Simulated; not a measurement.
# ONCH5, a composed functional: a self-consistent calculation at fixed positions

Program: an electronic-structure code (development build), plane waves with its own PAW datasets. The system is an isolated atom, molecule or cluster in a periodic box.

## Input

Lengths are in Å, energies in eV and positions fractional. Keys for the starting density, mixing and convergence are left out.

```yaml
crystal:
  lattice:
    - [11.977122, 0.0, 0.0]
    - [0.0, 11.372636, 0.0]
    - [0.0, 0.0, 11.71719]
  atoms:
    - { symbol: O, position: [0.617163421, 0.547367409, 0.46154546] }
    - { symbol: "N", position: [0.513272428, 0.569698906, 0.492346146] }
    - { symbol: C, position: [0.46655639, 0.464104756, 0.540300481] }
    - { symbol: H, position: [0.616731077, 0.504984622, 0.391329374] }
    - { symbol: H, position: [0.470734861, 0.596814613, 0.420223903] }
    - { symbol: H, position: [0.465413744, 0.403185387, 0.476106007] }
    - { symbol: H, position: [0.382836579, 0.479584121, 0.565397314] }
    - { symbol: H, position: [0.510011842, 0.432726812, 0.608670626] }
kpoints:
  mp_grid: { grid: [1, 1, 1], shift: [0.0, 0.0, 0.0] }
magnetization:
  spin_polarized: false
scf:
  occupations: { method: fermi_dirac }
  lower_state_search: "off"
hamiltonian:
  pseudopotentials: { kind: paw }
  xc:
    exchange: { pbe: { weight: 1.0, kappa: 0.596, mu: 0.1973 } }
    correlation: pbe
basis:
  ecutwfc: 420
```

## Result

- Free energy: -1272.4808 eV per cell, -159.0601 eV per atom (its zero depends on the PAW datasets)
- Energy extrapolated to zero smearing: -1272.4808 eV per cell
- Valence electrons: 20
- k-points at the start of the run: 1
- Spin: not polarised

Electrons near each atom are the smooth valence density's integral over a sphere (radii in Å: O 0.95, N 1.02, C 1.06, H 0.66). The spheres may overlap, only waves up to 11 Å⁻¹ are summed, and the values aren't ionic charges.

| Atom | Electrons |
|---|---|
| O 1 | 6.10 |
| N 2 | 5.76 |
| C 3 | 4.96 |
| H 4 | 1.10 |
| H 5 | 0.95 |
| H 6 | 0.98 |
| H 7 | 0.91 |
| H 8 | 0.97 |

Long-wave Fourier components of the smooth valence density, as its integral over the cell times exp(-iG·r), in electrons:

| h k l | d, Å | Re | Im |
|---|---|---|---|
| 1 0 0 | 11.977 | -17.3 | 3.33 |
| 0 0 1 | 11.717 | -18.6 | -0.72 |
| 0 1 0 | 11.373 | -18.1 | 2.56 |
| 1 0 1 | 8.376 | 17.6 | -2.79 |
| 1 0 -1 | 8.376 | 14.4 | -3.45 |
| 1 1 0 | 8.247 | 13.9 | -5.18 |
| 1 -1 0 | 8.247 | 17.2 | -1.03 |
| 0 1 1 | 8.161 | 17.9 | -1.87 |
| 0 1 -1 | 8.161 | 15.7 | -3.13 |
| 1 1 1 | 6.744 | -15.4 | 4.91 |
| 1 1 -1 | 6.744 | -10.4 | 4.99 |
| 1 -1 1 | 6.744 | -16.6 | 0.38 |
| 1 -1 -1 | 6.744 | -15.5 | 1.36 |
| 2 0 0 | 5.989 | 10.8 | -4.28 |

This state isn't known to be the ground state.
